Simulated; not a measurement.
# Ag4O4Ni2, a composed functional: a self-consistent calculation at fixed positions

Program: an electronic-structure code (development build), plane waves with its own PAW datasets. The cell matches entry 1528977 of the Crystallography Open Database, at 1.015 times its volume per atom.

## Input

Lengths are in Å, energies in eV and positions fractional. Keys for the starting density, mixing and convergence are left out.

```yaml
crystal:
  lattice:
    - [2.92916852, 1.69115794, 16.13996074]
    - [-1.46458426, 0.84557897, 8.06998037]
    - [0.0, -1.69115794, 8.06998037]
  atoms:
    - { symbol: Ag, position: [0.10685, 0.2137, 0.2137] }
    - { symbol: Ag, position: [0.60685, 0.2137, 0.2137] }
    - { symbol: Ag, position: [0.39315, 0.7863, 0.7863] }
    - { symbol: Ag, position: [0.89315, 0.7863, 0.7863] }
    - { symbol: O, position: [0.1881, 0.3762, 0.3762] }
    - { symbol: O, position: [0.6881, 0.3762, 0.3762] }
    - { symbol: O, position: [0.3119, 0.6238, 0.6238] }
    - { symbol: O, position: [0.8119, 0.6238, 0.6238] }
    - { symbol: Ni, position: [0.0, 0.0, 0.0], spin: 2.0 }
    - { symbol: Ni, position: [0.5, 0.0, 0.0], spin: -2.0 }
kpoints:
  mp_grid: { grid: [4, 7, 7], shift: [0.5, 0.0, 0.0] }
magnetization:
  spin_polarized: true
scf:
  occupations: { method: fermi_dirac, width: 0.0549 }
hamiltonian:
  pseudopotentials: { kind: paw }
  xc: { exchange: r2scan, correlation: pbe }
basis:
  ecutwfc: 500
```

## Result

- Free energy: -44374.1824 eV per cell, -4437.4182 eV per atom (its zero depends on the PAW datasets)
- Energy extrapolated to zero smearing: -44374.1564 eV per cell
- Valence electrons: 136
- k-points at the start of the run: 56
- Spin: collinear
- Total spin moment of the cell: about 0.0 μB

Electrons near each atom are the smooth valence density's integral over a sphere (radii in Å: Ag 1.40, O 0.95, Ni 1.38). The spheres may overlap, only waves up to 11 Å⁻¹ are summed, and the values aren't ionic charges. The spin moments are the program's own, from other spheres that don't overlap.

| Atom | Electrons | Spin moment, μB |
|---|---|---|
| Ag 1 | 18.01 | 0.01 |
| Ag 2 | 18.01 | -0.01 |
| Ag 3 | 18.01 | -0.01 |
| Ag 4 | 18.01 | 0.01 |
| O 5 | 5.66 | 0.00 |
| O 6 | 5.66 | 0.00 |
| O 7 | 5.66 | 0.00 |
| O 8 | 5.66 | 0.00 |
| Ni 9 | 18.16 | 1.10 |
| Ni 10 | 18.16 | -1.10 |

Long-wave Fourier components of the smooth valence density, as its integral over the cell times exp(-iG·r), in electrons:

| h k l | d, Å | Re | Im |
|---|---|---|---|
| 2 1 1 | 8.070 | 5.18 | 0.00 |
| 4 2 2 | 4.035 | 17.4 | 0.00 |
| 6 3 3 | 2.690 | 53.9 | 0.00 |
| 0 0 1 | 2.523 | 23.4 | 0.00 |
| 0 1 0 | 2.523 | 23.4 | 0.00 |
| 2 0 0 | 2.523 | 23.4 | 0.00 |
| 2 1 0 | 2.483 | -14.2 | 0.00 |
| 2 0 1 | 2.483 | -14.2 | 0.00 |
| 0 1 1 | 2.483 | -14.2 | 0.00 |
| 2 1 2 | 2.340 | 33.7 | 0.00 |
| 2 2 1 | 2.340 | 33.7 | 0.00 |
| 4 1 1 | 2.340 | 33.7 | 0.00 |
| 4 2 1 | 2.247 | 68.5 | 0.00 |
| 4 1 2 | 2.247 | 68.5 | 0.00 |

This state isn't known to be the ground state.
